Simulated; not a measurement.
# Fe12B4, r2SCAN: a self-consistent calculation at fixed positions

Program: an electronic-structure code (development build), plane waves with its own PAW datasets. The cell is a known structure type with other elements put in, at an estimated volume. It was generated, and needn't be a real material.

## Input

Lengths are in Å, energies in eV and positions fractional. Keys for the starting density, mixing and convergence are left out.

```yaml
crystal:
  lattice:
    - [5.104518, 0.0, 0.0]
    - [0.0, 6.770568, 0.0]
    - [0.0, 0.0, 4.531932]
  atoms:
    - { symbol: Fe, position: [0.18428, 0.05771, 0.33277] }
    - { symbol: Fe, position: [0.31572, 0.94229, 0.83277] }
    - { symbol: Fe, position: [0.68428, 0.44229, 0.16723] }
    - { symbol: Fe, position: [0.81572, 0.55771, 0.66723] }
    - { symbol: Fe, position: [0.81572, 0.94229, 0.66723] }
    - { symbol: Fe, position: [0.68428, 0.05771, 0.16723] }
    - { symbol: Fe, position: [0.31572, 0.55771, 0.83277] }
    - { symbol: Fe, position: [0.18428, 0.44229, 0.33277] }
    - { symbol: Fe, position: [0.03415, 0.25, 0.84029] }
    - { symbol: Fe, position: [0.46585, 0.75, 0.34029] }
    - { symbol: Fe, position: [0.53415, 0.25, 0.65971] }
    - { symbol: Fe, position: [0.96585, 0.75, 0.15971] }
    - { symbol: B, position: [0.89539, 0.25, 0.44953] }
    - { symbol: B, position: [0.60461, 0.75, 0.94953] }
    - { symbol: B, position: [0.39539, 0.25, 0.05047] }
    - { symbol: B, position: [0.10461, 0.75, 0.55047] }
kpoints:
  mp_grid: { grid: [4, 3, 4], shift: [0.0, 0.5, 0.5] }
magnetization:
  spin_polarized: false
scf:
  occupations: { method: fermi_dirac, width: 0.0287 }
  lower_state_search: "off"
hamiltonian:
  pseudopotentials: { kind: paw }
  xc: r2scan
basis:
  ecutwfc: 500
```

## Result

- Free energy: -54449.9016 eV per cell, -3403.1189 eV per atom (its zero depends on the PAW datasets)
- Energy extrapolated to zero smearing: -54449.8629 eV per cell
- Valence electrons: 204
- k-points at the start of the run: 12
- Spin: not polarised

Electrons near each atom are the smooth valence density's integral over a sphere (radii in Å: Fe 1.40, B 1.15). The spheres may overlap, only waves up to 11 Å⁻¹ are summed, and the values aren't ionic charges.

| Atom | Electrons |
|---|---|
| Fe 1 | 16.26 |
| Fe 2 | 16.26 |
| Fe 3 | 16.26 |
| Fe 4 | 16.26 |
| Fe 5 | 16.26 |
| Fe 6 | 16.26 |
| Fe 7 | 16.26 |
| Fe 8 | 16.26 |
| Fe 9 | 16.28 |
| Fe 10 | 16.28 |
| Fe 11 | 16.28 |
| Fe 12 | 16.28 |
| B 13 | 3.35 |
| B 14 | 3.35 |
| B 15 | 3.35 |
| B 16 | 3.35 |

Long-wave Fourier components of the smooth valence density, as its integral over the cell times exp(-iG·r), in electrons:

| h k l | d, Å | Re | Im |
|---|---|---|---|
| 0 1 1 | 3.766 | 9.41 | 0.00 |
| 0 1 -1 | 3.766 | -9.41 | 0.00 |
| 1 0 1 | 3.389 | 1.14 | 0.00 |
| 1 0 -1 | 3.389 | 1.14 | 0.00 |
| 0 2 0 | 3.385 | 17.7 | 0.00 |
| 1 1 1 | 3.030 | 6.33 | 0.00 |
| 1 1 -1 | 3.030 | 6.33 | 0.00 |
| 1 -1 1 | 3.030 | -6.33 | 0.00 |
| 1 -1 -1 | 3.030 | -6.33 | 0.00 |
| 2 0 0 | 2.552 | -17.2 | 0.00 |
| 1 2 1 | 2.395 | -29.5 | 0.00 |
| 1 2 -1 | 2.395 | -29.5 | 0.00 |
| 1 -2 1 | 2.395 | -29.5 | 0.00 |
| 1 -2 -1 | 2.395 | -29.5 | 0.00 |

This state isn't known to be the ground state.
